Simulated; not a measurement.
# Er2Si2, PBE: a self-consistent calculation at fixed positions

Program: an electronic-structure code (development build), plane waves with its own PAW datasets. The cell is strained, with displaced atoms. It was generated, and needn't be a real material.

## Input

Lengths are in Å, energies in eV and positions fractional. Keys for the starting density, mixing and convergence are left out.

```yaml
crystal:
  lattice:
    - [4.279148, 0.027706, 0.018672]
    - [2.105354, -5.27297, -0.023574]
    - [-0.016845, -0.024039, -3.852166]
  atoms:
    - { symbol: Er, position: [0.1541, 0.720204, 0.792074] }
    - { symbol: Er, position: [0.869134, 0.260893, 0.254063] }
    - { symbol: Si, position: [0.376318, 0.146625, 0.737268] }
    - { symbol: Si, position: [0.58874, 0.847415, 0.269456] }
kpoints:
  mp_grid: { grid: [5, 4, 5], shift: [0.5, 0.0, 0.0] }
magnetization:
  spin_polarized: false
scf:
  occupations: { method: fermi_dirac }
  lower_state_search: "off"
hamiltonian:
  pseudopotentials: { kind: paw }
  xc: pbe
basis:
  ecutwfc: 420
```

## Result

- Free energy: -25446.3804 eV per cell, -6361.5951 eV per atom (its zero depends on the PAW datasets)
- Energy extrapolated to zero smearing: -25445.8302 eV per cell
- Valence electrons: 52
- k-points at the start of the run: 51
- Spin: not polarised

Electrons near each atom are the smooth valence density's integral over a sphere (radii in Å: Er 1.40, Si 1.40). The spheres may overlap, only waves up to 11 Å⁻¹ are summed, and the values aren't ionic charges.

| Atom | Electrons |
|---|---|
| Er 1 | 20.05 |
| Er 2 | 20.07 |
| Si 3 | 3.46 |
| Si 4 | 3.43 |

Long-wave Fourier components of the smooth valence density, as its integral over the cell times exp(-iG·r), in electrons:

| h k l | d, Å | Re | Im |
|---|---|---|---|
| 0 1 0 | 5.286 | -1.52 | -0.23 |
| 1 0 0 | 3.984 | 18.1 | -1.92 |
| 1 1 0 | 3.949 | 19.7 | -0.83 |
| 0 0 1 | 3.852 | 3.52 | -0.57 |
| 0 1 1 | 3.132 | -27.8 | 2.55 |
| 0 1 -1 | 3.095 | 26.0 | 5.78 |
| 1 0 -1 | 2.787 | -20.3 | -1.53 |
| 1 1 -1 | 2.762 | 22.3 | 2.96 |
| 1 1 1 | 2.753 | -17.4 | 2.69 |
| 1 0 1 | 2.752 | 23.9 | -4.90 |
| 1 -1 0 | 2.738 | -23.0 | 3.08 |
| 1 2 0 | 2.703 | -22.2 | -1.08 |
| 0 2 0 | 2.643 | -26.1 | -3.08 |
| 1 -1 -1 | 2.248 | -14.8 | -0.23 |

This state isn't known to be the ground state.
